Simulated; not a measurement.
# MgPtLiRb, PBE: a self-consistent calculation at fixed positions

Program: an electronic-structure code (development build), plane waves with its own PAW datasets. The cell is a known structure type with other elements put in, then strained and with its atoms displaced. It was generated, and needn't be a real material.

## Input

Lengths are in Å, energies in eV and positions fractional. Keys for the starting density, mixing and convergence are left out.

```yaml
crystal:
  lattice:
    - [-0.024865, 3.447925, 3.417682]
    - [3.427065, 0.012603, 3.380214]
    - [3.405069, 3.388462, 0.034598]
  atoms:
    - { symbol: Mg, position: [0.510242, 0.516239, 0.473422] }
    - { symbol: Pt, position: [0.238885, 0.266816, 0.238154] }
    - { symbol: Li, position: [0.761885, 0.755469, 0.75382] }
    - { symbol: Rb, position: [0.003705, 0.997424, 0.998044] }
kpoints:
  mp_grid: { grid: [5, 5, 5], shift: [0.5, 0.5, 0.5] }
magnetization:
  spin_polarized: false
scf:
  occupations: { method: fermi_dirac, width: 0.0291 }
  lower_state_search: "off"
hamiltonian:
  pseudopotentials: { kind: paw }
  xc: pbe
basis:
  ecutwfc: 420
```

## Result

- Free energy: -17917.8779 eV per cell, -4479.4695 eV per atom (its zero depends on the PAW datasets)
- Energy extrapolated to zero smearing: -17917.8757 eV per cell
- Valence electrons: 40
- k-points at the start of the run: 63
- Spin: not polarised

Electrons near each atom are the smooth valence density's integral over a sphere (radii in Å: Mg 1.40, Pt 1.40, Li 1.40, Rb 1.40). The spheres may overlap, only waves up to 11 Å⁻¹ are summed, and the values aren't ionic charges.

| Atom | Electrons |
|---|---|
| Mg 1 | 8.96 |
| Pt 2 | 16.93 |
| Li 3 | 2.57 |
| Rb 4 | 7.69 |

Long-wave Fourier components of the smooth valence density, as its integral over the cell times exp(-iG·r), in electrons:

| h k l | d, Å | Re | Im |
|---|---|---|---|
| 1 0 0 | 3.981 | -1.25 | -11.0 |
| 1 1 1 | 3.943 | -3.19 | 11.4 |
| 0 1 0 | 3.923 | -3.69 | -10.4 |
| 0 0 1 | 3.889 | -1.25 | -12.5 |
| 0 1 1 | 3.428 | -1.80 | 1.12 |
| 1 0 1 | 3.411 | -1.67 | -0.83 |
| 1 1 0 | 3.381 | -1.82 | -0.65 |
| 1 -1 0 | 2.435 | 19.4 | 1.56 |
| 2 1 1 | 2.427 | 19.4 | 0.14 |
| 1 0 -1 | 2.408 | 19.2 | -1.68 |
| 1 2 1 | 2.406 | 19.3 | -1.42 |
| 1 1 2 | 2.402 | 19.1 | 1.81 |
| 0 1 -1 | 2.376 | 18.7 | -3.17 |
| 2 0 1 | 2.076 | -5.50 | 4.82 |

This state isn't known to be the ground state.
